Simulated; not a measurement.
# Ta4Se8As, PBE: a self-consistent calculation at fixed positions

Program: an electronic-structure code (development build), plane waves with its own PAW datasets. The cell is a crystal's, with a point defect. It was generated, and needn't be a real material.

## Input

Lengths are in Å, energies in eV and positions fractional. Keys for the starting density, mixing and convergence are left out.

```yaml
crystal:
  lattice:
    - [3.547689, 0.010692, 0.008517]
    - [-1.764585, 3.074674, 0.032901]
    - [0.061983, 0.312258, 25.960982]
  atoms:
    - { symbol: Ta, position: [0.009392, 0.020478, 0.25103] }
    - { symbol: Ta, position: [0.021785, 0.028081, 0.751985] }
    - { symbol: Ta, position: [0.97263, 0.008067, 0.998071] }
    - { symbol: Ta, position: [0.018656, 0.024556, 0.502096] }
    - { symbol: Se, position: [0.691465, 0.347724, 0.1783] }
    - { symbol: Se, position: [0.334223, 0.660477, 0.684325] }
    - { symbol: Se, position: [0.642486, 0.284794, 0.311241] }
    - { symbol: Se, position: [0.339364, 0.658986, 0.819417] }
    - { symbol: Se, position: [0.329577, 0.673417, 0.065963] }
    - { symbol: Se, position: [0.694103, 0.345931, 0.562105] }
    - { symbol: Se, position: [0.383063, 0.6671, 0.43293] }
    - { symbol: Se, position: [0.686685, 0.361108, 0.934306] }
    - { symbol: As, position: [0.067256, 0.99944, 0.131106] }
kpoints:
  mp_grid: { grid: [6, 6, 1], shift: [0.5, 0.5, 0.5] }
magnetization:
  spin_polarized: false
scf:
  occupations: { method: fermi_dirac, width: 0.0534 }
  lower_state_search: "off"
hamiltonian:
  pseudopotentials: { kind: paw }
  xc: pbe
basis:
  ecutwfc: 420
```

## Result

- Free energy: -88342.4329 eV per cell, -6795.5718 eV per atom (its zero depends on the PAW datasets)
- Energy extrapolated to zero smearing: -88342.3893 eV per cell
- Valence electrons: 195
- k-points at the start of the run: 18
- Spin: not polarised

Electrons near each atom are the smooth valence density's integral over a sphere (radii in Å: Ta 1.40, Se 1.40, As 1.40). The spheres may overlap, only waves up to 11 Å⁻¹ are summed, and the values aren't ionic charges.

| Atom | Electrons |
|---|---|
| Ta 1 | 11.15 |
| Ta 2 | 10.98 |
| Ta 3 | 11.10 |
| Ta 4 | 11.09 |
| Se 5 | 15.49 |
| Se 6 | 15.05 |
| Se 7 | 15.19 |
| Se 8 | 15.05 |
| Se 9 | 15.30 |
| Se 10 | 15.18 |
| Se 11 | 15.01 |
| Se 12 | 15.08 |
| As 13 | 14.45 |

Long-wave Fourier components of the smooth valence density, as its integral over the cell times exp(-iG·r), in electrons:

| h k l | d, Å | Re | Im |
|---|---|---|---|
| 0 0 1 | 25.955 | 11.4 | -11.1 |
| 0 0 2 | 12.978 | -0.05 | -14.3 |
| 0 0 3 | 8.652 | -13.1 | -7.81 |
| 0 0 4 | 6.489 | 19.9 | 0.89 |
| 0 0 5 | 5.191 | -10.9 | 11.8 |
| 0 0 6 | 4.326 | 4.43 | 13.6 |
| 0 0 7 | 3.708 | 16.5 | 10.7 |
| 0 0 8 | 3.244 | -50.4 | -10.7 |
| 1 0 0 | 3.082 | -8.04 | -1.61 |
| 0 1 0 | 3.079 | -7.85 | -2.73 |
| 0 1 1 | 3.067 | -15.3 | -9.27 |
| 1 0 1 | 3.066 | 26.1 | -7.01 |
| 1 -1 0 | 3.066 | -6.91 | 1.50 |
| 1 0 -1 | 3.055 | -7.79 | 2.70 |

This state isn't known to be the ground state.
